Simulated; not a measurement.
# O8V2Tm2, PBE: a self-consistent calculation at fixed positions

Program: an electronic-structure code (development build), plane waves with its own PAW datasets. The cell is disordered. It was generated, and needn't be a real material.

## Input

Lengths are in Å, energies in eV and positions fractional. Keys for the starting density, mixing and convergence are left out.

```yaml
crystal:
  lattice:
    - [5.345983, 0.910443, 0.177793]
    - [-0.176227, 5.287063, -0.792177]
    - [0.452262, -0.030542, 5.643063]
  atoms:
    - { symbol: O, position: [0.939516, 0.072072, 0.611655] }
    - { symbol: O, position: [0.915651, 0.874399, 0.340774] }
    - { symbol: O, position: [0.945842, 0.985821, 0.898608] }
    - { symbol: O, position: [0.770648, 0.180827, 0.170402] }
    - { symbol: O, position: [0.454689, 0.526042, 0.388975] }
    - { symbol: O, position: [0.177651, 0.689491, 0.617612] }
    - { symbol: O, position: [0.646097, 0.899091, 0.197769] }
    - { symbol: O, position: [0.444359, 0.524147, 0.704763] }
    - { symbol: V, position: [0.110793, 0.315317, 0.340725] }
    - { symbol: V, position: [0.282147, 0.779922, 0.072856] }
    - { symbol: Tm, position: [0.850972, 0.503632, 0.89304] }
    - { symbol: Tm, position: [0.470223, 0.037208, 0.643377] }
kpoints:
  mp_grid: { grid: [4, 4, 3], shift: [0.5, 0.5, 0.0] }
magnetization:
  spin_polarized: false
scf:
  occupations: { method: fermi_dirac, width: 0.1259 }
  lower_state_search: "off"
hamiltonian:
  pseudopotentials: { kind: paw }
  xc: pbe
basis:
  ecutwfc: 420
```

## Result

- Free energy: -36167.3954 eV per cell, -3013.9496 eV per atom (its zero depends on the PAW datasets)
- Energy extrapolated to zero smearing: -36166.6496 eV per cell
- Valence electrons: 120
- k-points at the start of the run: 24
- Spin: not polarised

Electrons near each atom are the smooth valence density's integral over a sphere (radii in Å: O 0.95, V 1.40, Tm 1.40). The spheres may overlap, only waves up to 11 Å⁻¹ are summed, and the values aren't ionic charges.

| Atom | Electrons |
|---|---|
| O 1 | 5.49 |
| O 2 | 5.42 |
| O 3 | 5.42 |
| O 4 | 5.42 |
| O 5 | 5.40 |
| O 6 | 5.43 |
| O 7 | 5.47 |
| O 8 | 5.50 |
| V 9 | 11.70 |
| V 10 | 11.77 |
| Tm 11 | 20.80 |
| Tm 12 | 20.73 |

Long-wave Fourier components of the smooth valence density, as its integral over the cell times exp(-iG·r), in electrons:

| h k l | d, Å | Re | Im |
|---|---|---|---|
| 0 0 1 | 5.543 | -0.87 | 11.4 |
| 1 0 0 | 5.333 | 2.75 | 2.50 |
| 0 1 0 | 5.225 | 5.07 | 3.55 |
| 0 1 -1 | 4.178 | -13.3 | 11.8 |
| 1 0 1 | 4.127 | 10.2 | 7.32 |
| 1 1 0 | 4.045 | -4.71 | -6.85 |
| 1 0 -1 | 3.610 | 17.5 | 22.3 |
| 0 1 1 | 3.512 | -13.7 | 9.68 |
| 1 -1 0 | 3.483 | -19.9 | 2.44 |
| 1 1 -1 | 3.319 | 1.61 | -6.47 |
| 1 -1 1 | 3.260 | 11.6 | -24.4 |
| 1 1 1 | 3.218 | 11.7 | -21.9 |
| 0 0 2 | 2.771 | -6.29 | -3.78 |
| 1 -1 -1 | 2.713 | -30.1 | 2.31 |

This state isn't known to be the ground state.
